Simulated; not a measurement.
# TiLiS2, a composed functional: a self-consistent calculation at fixed positions

Program: an electronic-structure code (development build), plane waves with its own PAW datasets. The cell is a crystal's, with a point defect. It was generated, and needn't be a real material.

## Input

Lengths are in Å, energies in eV and positions fractional. Keys for the starting density, mixing and convergence are left out.

```yaml
crystal:
  lattice:
    - [1.770495, 3.075999, -0.003056]
    - [-1.738702, 3.057643, -0.021487]
    - [0.032972, -0.025349, 6.264209]
  atoms:
    - { symbol: Ti, position: [0.009683, 0.991031, 0.003637], spin: 1.0 }
    - { symbol: Li, position: [0.334993, 0.353997, 0.230108] }
    - { symbol: S, position: [0.647495, 0.679459, 0.76464] }
    - { symbol: S, position: [0.993561, 0.007994, 0.482291] }
kpoints:
  mp_grid: { grid: [6, 6, 3], shift: [0, 0, 0] }
magnetization:
  spin_polarized: true
scf:
  occupations: { method: fermi_dirac }
hamiltonian:
  pseudopotentials: { kind: paw }
  xc: { preset: r2scan0, exx: 0.315 }
basis:
  ecutwfc: 500
```

## Result

- Free energy: -4518.6994 eV per cell, -1129.6748 eV per atom (its zero depends on the PAW datasets)
- Energy extrapolated to zero smearing: -4518.6972 eV per cell
- Valence electrons: 27
- k-points at the start of the run: 56
- Spin: collinear
- Total spin moment of the cell: about 1.0 μB

Electrons near each atom are the smooth valence density's integral over a sphere (radii in Å: Ti 1.40, Li 1.40, S 1.32). The spheres may overlap, only waves up to 11 Å⁻¹ are summed, and the values aren't ionic charges. The spin moments are the program's own, from other spheres that don't overlap.

| Atom | Electrons | Spin moment, μB |
|---|---|---|
| Ti 1 | 10.72 | 1.17 |
| Li 2 | 3.03 | 0.13 |
| S 3 | 5.31 | -0.27 |
| S 4 | 5.15 | -0.49 |

Long-wave Fourier components of the smooth valence density, as its integral over the cell times exp(-iG·r), in electrons:

| h k l | d, Å | Re | Im |
|---|---|---|---|
| 0 0 1 | 6.264 | 6.14 | 1.60 |
| 0 0 2 | 3.132 | 5.59 | 0.61 |
| 1 1 0 | 3.067 | 8.07 | -0.69 |
| 1 0 0 | 3.059 | 7.37 | 0.20 |
| 0 1 0 | 3.032 | 7.66 | 1.17 |
| 1 1 -1 | 2.763 | 0.82 | 0.75 |
| 1 0 1 | 2.755 | 1.10 | -1.32 |
| 1 1 1 | 2.745 | 7.87 | -0.86 |
| 1 0 -1 | 2.744 | 7.48 | 0.41 |
| 0 1 -1 | 2.743 | 7.59 | 0.88 |
| 0 1 1 | 2.715 | 0.93 | 0.26 |
| 1 1 -2 | 2.200 | 6.97 | -0.45 |
| 1 0 2 | 2.194 | 7.33 | 0.12 |
| 0 1 -2 | 2.193 | 8.48 | 0.28 |

This state isn't known to be the ground state. A hybrid can settle in a wrong state on a partly filled d or f shell, so these values are doubtful.
